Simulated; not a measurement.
# H8N4W4, r2SCAN: a self-consistent calculation at fixed positions

Program: an electronic-structure code (development build), plane waves with its own PAW datasets. The cell is a known structure type with other elements put in, then strained and with its atoms displaced. It was generated, and needn't be a real material.

## Input

Lengths are in Å, energies in eV and positions fractional. Keys for the starting density, mixing and convergence are left out.

```yaml
crystal:
  lattice:
    - [-4.333499, 0.00655, 3.903507]
    - [4.331736, 0.000127, 3.901549]
    - [-0.004634, 5.071294, 3.906858]
  atoms:
    - { symbol: H, position: [0.333207, 0.409691, 0.886187] }
    - { symbol: H, position: [0.294697, 0.211004, 0.135568] }
    - { symbol: H, position: [0.600954, 0.688713, 0.084529] }
    - { symbol: H, position: [0.780867, 0.693575, 0.892502] }
    - { symbol: H, position: [0.429421, 0.854852, 0.604517] }
    - { symbol: H, position: [0.433949, 0.023014, 0.392212] }
    - { symbol: H, position: [0.15312, 0.578695, 0.39599] }
    - { symbol: H, position: [0.969386, 0.546327, 0.607692] }
    - { symbol: "N", position: [0.246157, 0.251446, 0.981247] }
    - { symbol: "N", position: [0.764033, 0.748916, 0.008749] }
    - { symbol: "N", position: [0.51577, 0.017459, 0.495783] }
    - { symbol: "N", position: [0.990821, 0.502414, 0.48944] }
    - { symbol: W, position: [0.854841, 0.866592, 0.278085] }
    - { symbol: W, position: [0.150843, 0.166127, 0.704593] }
    - { symbol: W, position: [0.90204, 0.389225, 0.205617] }
    - { symbol: W, position: [0.610718, 0.107375, 0.794732] }
kpoints:
  mp_grid: { grid: [4, 4, 4], shift: [0.5, 0.5, 0.0] }
magnetization:
  spin_polarized: false
scf:
  occupations: { method: fermi_dirac }
  lower_state_search: "off"
hamiltonian:
  pseudopotentials: { kind: paw }
  xc: r2scan
basis:
  ecutwfc: 500
```

## Result

- Free energy: -43232.4907 eV per cell, -2702.0307 eV per atom (its zero depends on the PAW datasets)
- Energy extrapolated to zero smearing: -43232.3672 eV per cell
- Valence electrons: 84
- k-points at the start of the run: 32
- Spin: not polarised

Electrons near each atom are the smooth valence density's integral over a sphere (radii in Å: H 0.66, N 1.02, W 1.40). The spheres may overlap, only waves up to 11 Å⁻¹ are summed, and the values aren't ionic charges.

| Atom | Electrons |
|---|---|
| H 1 | 1.45 |
| H 2 | 0.85 |
| H 3 | 1.45 |
| H 4 | 1.23 |
| H 5 | 1.38 |
| H 6 | 1.10 |
| H 7 | 1.44 |
| H 8 | 1.33 |
| N 9 | 5.48 |
| N 10 | 5.63 |
| N 11 | 5.55 |
| N 12 | 5.67 |
| W 13 | 12.09 |
| W 14 | 12.09 |
| W 15 | 12.09 |
| W 16 | 12.05 |

Long-wave Fourier components of the smooth valence density, as its integral over the cell times exp(-iG·r), in electrons:

| h k l | d, Å | Re | Im |
|---|---|---|---|
| 0 0 1 | 5.068 | 0.94 | -0.39 |
| 1 0 1 | 5.039 | 13.2 | -11.7 |
| 0 1 1 | 5.033 | 13.3 | 11.0 |
| 0 1 0 | 5.032 | 11.6 | -14.1 |
| 1 0 0 | 5.030 | 12.7 | 12.4 |
| 1 -1 0 | 4.333 | -0.12 | 2.11 |
| 1 1 1 | 3.902 | 0.01 | -0.92 |
| 1 -1 1 | 3.296 | 10.1 | 0.40 |
| 1 -1 -1 | 3.291 | 9.67 | -0.30 |
| 1 1 2 | 3.095 | -23.0 | -0.14 |
| 1 1 0 | 3.090 | -24.0 | 1.28 |
| 1 0 2 | 2.922 | -11.6 | -13.3 |
| 0 1 2 | 2.920 | -11.7 | 13.1 |
| 0 1 -1 | 2.919 | -13.3 | -10.5 |

This state isn't known to be the ground state.
